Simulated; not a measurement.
# Re6Pt2, r2SCAN: a self-consistent calculation at fixed positions

Program: an electronic-structure code (development build), plane waves with its own PAW datasets. The cell is a known structure type with other elements put in, at an estimated volume. It was generated, and needn't be a real material.

## Input

Lengths are in Å, energies in eV and positions fractional. Keys for the starting density, mixing and convergence are left out.

```yaml
crystal:
  lattice:
    - [5.065781, 0.0, 0.0]
    - [0.0, 5.065781, 0.0]
    - [0.0, 0.0, 5.065781]
  atoms:
    - { symbol: Re, position: [0.25, 0.0, 0.5] }
    - { symbol: Re, position: [0.5, 0.75, 0.0] }
    - { symbol: Re, position: [0.75, 0.0, 0.5] }
    - { symbol: Re, position: [0.5, 0.25, 0.0] }
    - { symbol: Re, position: [0.0, 0.5, 0.75] }
    - { symbol: Re, position: [0.0, 0.5, 0.25] }
    - { symbol: Pt, position: [0.0, 0.0, 0.0] }
    - { symbol: Pt, position: [0.5, 0.5, 0.5] }
kpoints:
  mp_grid: { grid: [4, 4, 4], shift: [0.0, 0.0, 0.0] }
magnetization:
  spin_polarized: false
scf:
  occupations: { method: cold, width: 0.0675 }
  lower_state_search: "off"
hamiltonian:
  pseudopotentials: { kind: paw }
  xc: r2scan
basis:
  ecutwfc: 500
```

## Result

- Free energy: -90356.5205 eV per cell, -11294.5651 eV per atom (its zero depends on the PAW datasets)
- Energy extrapolated to zero smearing: -90356.5192 eV per cell
- Valence electrons: 126
- k-points at the start of the run: 10
- Spin: not polarised

Electrons near each atom are the smooth valence density's integral over a sphere (radii in Å: Re 1.40, Pt 1.40). The spheres may overlap, only waves up to 11 Å⁻¹ are summed, and the values aren't ionic charges.

| Atom | Electrons |
|---|---|
| Re 1 | 13.61 |
| Re 2 | 13.61 |
| Re 3 | 13.61 |
| Re 4 | 13.61 |
| Re 5 | 13.61 |
| Re 6 | 13.61 |
| Pt 7 | 17.22 |
| Pt 8 | 17.22 |

Long-wave Fourier components of the smooth valence density, as its integral over the cell times exp(-iG·r), in electrons:

| h k l | d, Å | Re | Im |
|---|---|---|---|
| 0 1 1 | 3.582 | 5.65 | 0.00 |
| 0 1 -1 | 3.582 | 5.65 | 0.00 |
| 1 0 1 | 3.582 | 5.65 | 0.00 |
| 1 0 -1 | 3.582 | 5.65 | 0.00 |
| 1 1 0 | 3.582 | 5.65 | 0.00 |
| 1 -1 0 | 3.582 | 5.65 | 0.00 |
| 0 0 2 | 2.533 | 31.5 | 0.00 |
| 0 2 0 | 2.533 | 31.5 | 0.00 |
| 2 0 0 | 2.533 | 31.5 | 0.00 |
| 0 1 2 | 2.265 | 22.4 | 0.00 |
| 0 1 -2 | 2.265 | 22.4 | 0.00 |
| 0 2 1 | 2.265 | -22.4 | 0.00 |
| 0 2 -1 | 2.265 | -22.4 | 0.00 |
| 1 0 2 | 2.265 | -22.4 | 0.00 |

This state isn't known to be the ground state.
